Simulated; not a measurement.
# Cu4Si2Zr3, PBE: a self-consistent calculation at fixed positions

Program: an electronic-structure code (development build), plane waves with its own PAW datasets. The cell matches entry 1539121 of the Crystallography Open Database, at 1.011 times its volume per atom.

## Input

Lengths are in Å, energies in eV and positions fractional. Keys for the starting density, mixing and convergence are left out.

```yaml
crystal:
  lattice:
    - [3.198009, 5.53911, 0.0]
    - [-3.198009, 5.53911, 0.0]
    - [0.0, 0.0, 3.995002]
  atoms:
    - { symbol: Cu, position: [0.0, 0.0, 0.5] }
    - { symbol: Cu, position: [0.249, 0.751, 0.0] }
    - { symbol: Cu, position: [0.751, 0.0, 0.0] }
    - { symbol: Cu, position: [0.0, 0.249, 0.0] }
    - { symbol: Si, position: [0.3333, 0.3334, 0.0] }
    - { symbol: Si, position: [0.6667, 0.6666, 0.0] }
    - { symbol: Zr, position: [0.58, 0.42, 0.5] }
    - { symbol: Zr, position: [0.42, 0.0, 0.5] }
    - { symbol: Zr, position: [0.0, 0.58, 0.5] }
kpoints:
  mp_grid: { grid: [3, 3, 5], shift: [0.0, 0.0, 0.0] }
magnetization:
  spin_polarized: false
scf:
  occupations: { method: gaussian, width: 0.1056 }
  lower_state_search: "off"
hamiltonian:
  pseudopotentials: { kind: paw }
  xc: pbe
basis:
  ecutwfc: 420
```

## Result

- Free energy: -40328.6963 eV per cell, -4480.9663 eV per atom (its zero depends on the PAW datasets)
- Energy extrapolated to zero smearing: -40328.6873 eV per cell
- Valence electrons: 120
- k-points at the start of the run: 12
- Spin: not polarised

Electrons near each atom are the smooth valence density's integral over a sphere (radii in Å: Cu 1.40, Si 1.40, Zr 1.40). The spheres may overlap, only waves up to 11 Å⁻¹ are summed, and the values aren't ionic charges.

| Atom | Electrons |
|---|---|
| Cu 1 | 18.85 |
| Cu 2 | 18.77 |
| Cu 3 | 18.77 |
| Cu 4 | 18.77 |
| Si 5 | 3.74 |
| Si 6 | 3.74 |
| Zr 7 | 10.07 |
| Zr 8 | 10.06 |
| Zr 9 | 10.07 |

Long-wave Fourier components of the smooth valence density, as its integral over the cell times exp(-iG·r), in electrons:

| h k l | d, Å | Re | Im |
|---|---|---|---|
| 0 1 0 | 5.539 | 25.1 | 0.00 |
| 1 0 0 | 5.539 | 25.1 | 0.00 |
| 1 1 0 | 5.539 | 25.1 | 0.00 |
| 0 0 1 | 3.995 | 12.9 | 0.00 |
| 0 1 1 | 3.240 | 3.67 | 0.00 |
| 0 1 -1 | 3.240 | 3.67 | 0.00 |
| 1 0 1 | 3.240 | 3.67 | 0.00 |
| 1 0 -1 | 3.240 | 3.67 | 0.00 |
| 1 1 1 | 3.240 | 3.67 | 0.00 |
| 1 1 -1 | 3.240 | 3.67 | 0.00 |
| 1 -1 0 | 3.198 | -4.87 | 18.4 |
| 1 2 0 | 3.198 | -4.87 | 18.4 |
| 2 1 0 | 3.198 | -4.87 | -18.4 |
| 0 2 0 | 2.770 | 10.1 | 0.00 |

This state isn't known to be the ground state.
